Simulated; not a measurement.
# Gd3S3Ag3, PBE: a self-consistent calculation at fixed positions

Program: an electronic-structure code (development build), plane waves with its own PAW datasets. The cell is a known structure type with other elements put in, at an estimated volume. It was generated, and needn't be a real material.

## Input

Lengths are in Å, energies in eV and positions fractional. Keys for the starting density, mixing and convergence are left out.

```yaml
crystal:
  lattice:
    - [4.93542815, 8.54840739, 0.0]
    - [-4.93542815, 8.54840739, 0.0]
    - [0.0, 0.0, 3.841884]
  atoms:
    - { symbol: Gd, position: [0.814, 0.365, 0.5], spin: 0.12 }
    - { symbol: Gd, position: [0.365, 0.821, 0.5], spin: -0.12 }
    - { symbol: Gd, position: [0.821, 0.814, 0.5], spin: 0.12 }
    - { symbol: S, position: [0.184, 0.184, 0.5] }
    - { symbol: S, position: [0.184, 0.632, 0.5] }
    - { symbol: S, position: [0.632, 0.184, 0.5] }
    - { symbol: Ag, position: [0.517, 0.981, 0.0] }
    - { symbol: Ag, position: [0.981, 0.502, 0.0] }
    - { symbol: Ag, position: [0.502, 0.517, 0.0] }
kpoints:
  mp_grid: { grid: [2, 2, 5], shift: [0.0, 0.0, 0.0] }
magnetization:
  spin_polarized: true
scf:
  occupations: { method: fermi_dirac }
  lower_state_search: "off"
hamiltonian:
  pseudopotentials: { kind: paw }
  xc: pbe
basis:
  ecutwfc: 420
```

## Result

- Free energy: -53475.4573 eV per cell, -5941.7175 eV per atom (its zero depends on the PAW datasets)
- Valence electrons: 129
- Spin: collinear
- Total spin moment of the cell: about -6.7 μB

Electrons near each atom are the smooth valence density's integral over a sphere (radii in Å: Gd 1.40, S 1.32, Ag 1.40). The spheres may overlap, only waves up to 11 Å⁻¹ are summed, and the values aren't ionic charges. The spin moments are the program's own, from other spheres that don't overlap.

| Atom | Electrons | Spin moment, μB |
|---|---|---|
| Gd 1 | 15.53 | -6.88 |
| Gd 2 | 15.53 | -6.88 |
| Gd 3 | 15.53 | 6.88 |
| S 4 | 5.01 | 0.10 |
| S 5 | 5.01 | 0.06 |
| S 6 | 5.01 | 0.08 |
| Ag 7 | 17.88 | 0.00 |
| Ag 8 | 17.88 | 0.00 |
| Ag 9 | 17.88 | 0.01 |

Long-wave Fourier components of the smooth valence density, as its integral over the cell times exp(-iG·r), in electrons:

| h k l | d, Å | Re | Im |
|---|---|---|---|
| 0 1 0 | 8.548 | -14.7 | 15.8 |
| 1 0 0 | 8.548 | -14.7 | 15.8 |
| 1 1 0 | 8.548 | -14.7 | -15.8 |
| 1 -1 0 | 4.935 | -32.4 | 1.81 |
| 1 2 0 | 4.935 | -32.4 | 1.81 |
| 2 1 0 | 4.935 | -32.4 | -1.81 |
| 0 2 0 | 4.274 | 20.3 | 22.3 |
| 2 0 0 | 4.274 | 20.3 | 22.4 |
| 2 2 0 | 4.274 | 20.3 | -22.3 |
| 0 0 1 | 3.842 | -4.16 | 0.00 |
| 0 1 1 | 3.504 | -16.4 | -5.29 |
| 0 1 -1 | 3.504 | -16.4 | -5.29 |
| 1 0 1 | 3.504 | -16.4 | -5.29 |
| 1 0 -1 | 3.504 | -16.4 | -5.29 |

This state isn't known to be the ground state.
